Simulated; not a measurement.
# S8Pd2P2Na2, PBE: a self-consistent calculation at fixed positions

Program: an electronic-structure code (development build), plane waves with its own PAW datasets. The cell is strained, with displaced atoms. It was generated, and needn't be a real material.

## Input

Lengths are in Å, energies in eV and positions fractional. Keys for the starting density, mixing and convergence are left out.

```yaml
crystal:
  lattice:
    - [0.002868, 7.363585, 0.003764]
    - [7.373314, 0.002868, -0.001779]
    - [3.68958, 3.680077, -6.163855]
  atoms:
    - { symbol: S, position: [0.292153, 0.488296, 0.723983] }
    - { symbol: S, position: [0.497464, 0.992981, 0.72219] }
    - { symbol: S, position: [0.018087, 0.825301, 0.712495] }
    - { symbol: S, position: [0.798856, 0.270137, 0.729048] }
    - { symbol: S, position: [0.181717, 0.691255, 0.301821] }
    - { symbol: S, position: [0.020001, 0.214555, 0.263107] }
    - { symbol: S, position: [0.515578, 0.982489, 0.281807] }
    - { symbol: S, position: [0.710673, 0.492684, 0.297406] }
    - { symbol: Pd, position: [0.001983, 0.498171, 0.00011] }
    - { symbol: Pd, position: [0.494089, 0.003912, 0.998608] }
    - { symbol: P, position: [0.247348, 0.731652, 0.513101] }
    - { symbol: P, position: [0.753395, 0.256055, 0.496135] }
    - { symbol: Na, position: [0.259732, 0.252159, 0.49375] }
    - { symbol: Na, position: [0.748137, 0.745302, 0.525651] }
kpoints:
  mp_grid: { grid: [3, 3, 3], shift: [0.5, 0.5, 0.0] }
magnetization:
  spin_polarized: false
scf:
  occupations: { method: fermi_dirac }
  lower_state_search: "off"
hamiltonian:
  pseudopotentials: { kind: paw }
  xc: pbe
basis:
  ecutwfc: 420
```

## Result

- Free energy: -25653.7589 eV per cell, -1832.4113 eV per atom (its zero depends on the PAW datasets)
- Energy extrapolated to zero smearing: -25653.7582 eV per cell
- Valence electrons: 112
- k-points at the start of the run: 14
- Spin: not polarised

Electrons near each atom are the smooth valence density's integral over a sphere (radii in Å: S 1.32, Pd 1.40, P 1.39, Na 1.40). The spheres may overlap, only waves up to 11 Å⁻¹ are summed, and the values aren't ionic charges.

| Atom | Electrons |
|---|---|
| S 1 | 5.57 |
| S 2 | 5.53 |
| S 3 | 5.41 |
| S 4 | 5.46 |
| S 5 | 5.37 |
| S 6 | 5.44 |
| S 7 | 5.51 |
| S 8 | 5.66 |
| Pd 9 | 17.52 |
| Pd 10 | 17.52 |
| P 11 | 5.52 |
| P 12 | 5.65 |
| Na 13 | 8.18 |
| Na 14 | 8.16 |

Long-wave Fourier components of the smooth valence density, as the integral over the cell of the density times exp(-iG·r), in electrons:

| h k l | d, Å | Re | Im |
|---|---|---|---|
| 0 1 1 | 6.330 | -0.06 | 0.25 |
| 0 1 0 | 6.327 | 0.09 | -1.14 |
| 1 0 0 | 6.325 | 0.59 | -1.34 |
| 1 0 1 | 6.319 | 0.06 | -1.32 |
| 0 0 1 | 6.165 | 0.55 | 1.58 |
| 1 1 1 | 5.212 | -34.5 | 0.42 |
| 1 -1 0 | 5.208 | -34.3 | 0.66 |
| 1 1 0 | 3.981 | -34.4 | 0.60 |
| 1 -1 -1 | 3.981 | -34.5 | -0.32 |
| 1 1 2 | 3.980 | -35.8 | 1.52 |
| 1 -1 1 | 3.976 | -35.0 | 1.56 |
| 0 2 1 | 3.687 | 37.8 | -0.53 |
| 2 0 1 | 3.682 | 37.1 | -0.57 |
| 0 1 2 | 3.591 | 0.61 | -1.21 |

This state isn't known to be the ground state.
